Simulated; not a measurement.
# LaO6N3Sb3Au, r2SCAN: a self-consistent calculation at fixed positions

Program: an electronic-structure code (development build), plane waves with its own PAW datasets. The cell is a stack of two films. It was generated, and needn't be a real material.

## Input

Lengths are in Å, energies in eV and positions fractional. Keys for the starting density, mixing and convergence are left out.

```yaml
crystal:
  lattice:
    - [5.735215, -0.015556, -0.075935]
    - [-2.225169, 5.276448, 0.003512]
    - [-0.111142, -0.040925, 8.309546]
  atoms:
    - { symbol: La, position: [0.872609, 0.859499, 0.127965] }
    - { symbol: O, position: [0.855262, 0.235788, 0.060764] }
    - { symbol: O, position: [0.545955, 0.519443, 0.27801] }
    - { symbol: O, position: [0.248769, 0.806889, 0.073606] }
    - { symbol: O, position: [0.025158, 0.733441, 0.433914] }
    - { symbol: O, position: [0.193987, 0.173278, 0.302665] }
    - { symbol: O, position: [0.768878, 0.993778, 0.440534] }
    - { symbol: "N", position: [0.017584, 0.541895, 0.438857] }
    - { symbol: "N", position: [0.374771, 0.348486, 0.2191] }
    - { symbol: "N", position: [0.574287, 0.00243, 0.445555] }
    - { symbol: Sb, position: [0.221582, 0.591081, 0.886363] }
    - { symbol: Sb, position: [0.72946, 0.097839, 0.884505] }
    - { symbol: Sb, position: [0.991527, 0.849215, 0.656386] }
    - { symbol: Au, position: [0.496396, 0.350877, 0.663062] }
kpoints:
  mp_grid: { grid: [4, 4, 2], shift: [0.0, 0.0, 0.5] }
magnetization:
  spin_polarized: false
scf:
  occupations: { method: gaussian, width: 0.0124 }
  lower_state_search: "off"
hamiltonian:
  pseudopotentials: { kind: paw }
  xc: r2scan
basis:
  ecutwfc: 500
```

## Result

- Free energy: -43475.1200 eV per cell, -3105.3657 eV per atom (its zero depends on the PAW datasets)
- Energy extrapolated to zero smearing: -43475.1197 eV per cell
- Valence electrons: 126
- k-points at the start of the run: 16
- Spin: not polarised

Electrons near each atom are the smooth valence density's integral over a sphere (radii in Å: La 1.40, O 0.95, N 1.02, Sb 1.40, Au 1.40). The spheres may overlap, only waves up to 11 Å⁻¹ are summed, and the values aren't ionic charges.

| Atom | Electrons |
|---|---|
| La 1 | 8.33 |
| O 2 | 5.95 |
| O 3 | 6.15 |
| O 4 | 5.68 |
| O 5 | 6.42 |
| O 6 | 5.83 |
| O 7 | 6.14 |
| N 8 | 5.92 |
| N 9 | 6.02 |
| N 10 | 5.58 |
| Sb 11 | 13.13 |
| Sb 12 | 14.03 |
| Sb 13 | 13.15 |
| Au 14 | 17.67 |

Long-wave Fourier components of the smooth valence density, as its integral over the cell times exp(-iG·r), in electrons:

| h k l | d, Å | Re | Im |
|---|---|---|---|
| 0 0 1 | 8.307 | -0.44 | 9.84 |
| 1 0 0 | 5.277 | 5.32 | 3.78 |
| 0 1 0 | 5.270 | 4.19 | 0.70 |
| 1 -1 0 | 4.779 | 5.02 | -3.98 |
| 1 0 -1 | 4.513 | 4.40 | 2.10 |
| 0 1 -1 | 4.470 | -1.39 | 1.88 |
| 0 1 1 | 4.430 | 3.43 | -3.60 |
| 1 0 1 | 4.398 | 0.46 | -6.55 |
| 1 -1 -1 | 4.173 | -22.4 | 30.9 |
| 0 0 2 | 4.154 | -1.14 | 0.32 |
| 1 -1 1 | 4.113 | -13.0 | 15.3 |
| 1 0 -2 | 3.310 | 12.5 | 5.31 |
| 0 1 -2 | 3.278 | 10.5 | 9.78 |
| 0 1 2 | 3.247 | 9.34 | 9.65 |

This state isn't known to be the ground state.
